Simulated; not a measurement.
# V4O10Na2, PBE +U: a self-consistent calculation at fixed positions

Program: an electronic-structure code (development build), plane waves with its own PAW datasets. The cell matches entry 2007864 of the Crystallography Open Database, at 0.976 times its volume per atom.

## Input

Lengths are in Å, energies in eV and positions fractional. Keys for the starting density, mixing and convergence are left out.

```yaml
crystal:
  lattice:
    - [11.22105999, 0.0, 0.0]
    - [0.0, 3.5812949, 0.0]
    - [0.0, 0.0, 4.76183255]
  atoms:
    - { symbol: V, position: [0.09788, 0.75, 0.60781], spin: 2.0 }
    - { symbol: V, position: [0.40212, 0.75, 0.60781], spin: 2.0 }
    - { symbol: V, position: [0.59788, 0.25, 0.39219], spin: 2.0 }
    - { symbol: V, position: [0.90212, 0.25, 0.39219], spin: -2.0 }
    - { symbol: O, position: [0.25, 0.75, 0.4805], spin: 0.0 }
    - { symbol: O, position: [0.75, 0.25, 0.5195], spin: 0.0 }
    - { symbol: O, position: [0.11452, 0.75, 0.94197], spin: 0.0 }
    - { symbol: O, position: [0.38548, 0.75, 0.94197], spin: 0.0 }
    - { symbol: O, position: [0.61452, 0.25, 0.05803], spin: 0.0 }
    - { symbol: O, position: [0.88548, 0.25, 0.05803], spin: 0.0 }
    - { symbol: O, position: [0.07302, 0.25, 0.48769], spin: 0.0 }
    - { symbol: O, position: [0.42698, 0.25, 0.48769], spin: 0.0 }
    - { symbol: O, position: [0.57302, 0.75, 0.51231], spin: 0.0 }
    - { symbol: O, position: [0.92698, 0.75, 0.51231], spin: 0.0 }
    - { symbol: Na, position: [0.25, 0.25, 0.1408], spin: 0.0 }
    - { symbol: Na, position: [0.75, 0.75, 0.8592], spin: 0.0 }
kpoints:
  mp_grid: { grid: [2, 5, 4], shift: [0.0, 0.5, 0.0] }
magnetization:
  spin_polarized: true
scf:
  occupations: { method: fermi_dirac }
hamiltonian:
  pseudopotentials: { kind: paw }
  xc: pbe
  hubbard:
    projectors: all-electron-ortho-atomic
    sites: [{ species: V, l: d, u_eff: 5.5 }]
basis:
  ecutwfc: 420
```

## Result

- Free energy: -20287.2575 eV per cell, -1267.9536 eV per atom (its zero depends on the PAW datasets)
- Energy extrapolated to zero smearing: -20287.2569 eV per cell
- Valence electrons: 130
- k-points at the start of the run: 18
- Spin: collinear
- Total spin moment of the cell: about 2.0 μB

Electrons near each atom are the smooth valence density's integral over a sphere (radii in Å: V 1.40, O 0.95, Na 1.40). The spheres may overlap, only waves up to 11 Å⁻¹ are summed, and the values aren't ionic charges. The spin moments are the program's own, from other spheres that don't overlap.

| Atom | Electrons | Spin moment, μB |
|---|---|---|
| V 1 | 14.25 | 0.66 |
| V 2 | 14.17 | 0.16 |
| V 3 | 14.25 | 0.66 |
| V 4 | 14.17 | 0.16 |
| O 5 | 5.79 | -0.09 |
| O 6 | 5.79 | -0.09 |
| O 7 | 5.77 | -0.08 |
| O 8 | 5.73 | -0.03 |
| O 9 | 5.77 | -0.09 |
| O 10 | 5.73 | -0.03 |
| O 11 | 5.82 | -0.02 |
| O 12 | 5.81 | -0.02 |
| O 13 | 5.82 | -0.02 |
| O 14 | 5.81 | -0.02 |
| Na 15 | 8.32 | 0.00 |
| Na 16 | 8.32 | 0.00 |

Long-wave Fourier components of the smooth valence density, as its integral over the cell times exp(-iG·r), in electrons:

| h k l | d, Å | Re | Im |
|---|---|---|---|
| 2 0 0 | 5.611 | 3.99 | -0.27 |
| 0 0 1 | 4.762 | -34.6 | 0.00 |
| 1 0 1 | 4.383 | 5.76 | 0.12 |
| 1 0 -1 | 4.383 | -5.76 | -0.12 |
| 2 0 1 | 3.631 | -18.2 | 0.01 |
| 2 0 -1 | 3.631 | -18.2 | 0.01 |
| 1 1 0 | 3.412 | 20.2 | 0.11 |
| 1 -1 0 | 3.412 | -20.2 | -0.11 |
| 3 0 1 | 2.941 | 34.8 | -0.02 |
| 3 0 -1 | 2.941 | -34.8 | 0.02 |
| 0 1 1 | 2.862 | -36.6 | 0.00 |
| 0 1 -1 | 2.862 | 36.6 | 0.00 |
| 4 0 0 | 2.805 | -23.4 | -0.18 |
| 1 1 1 | 2.773 | -12.4 | -0.01 |

This state isn't known to be the ground state.
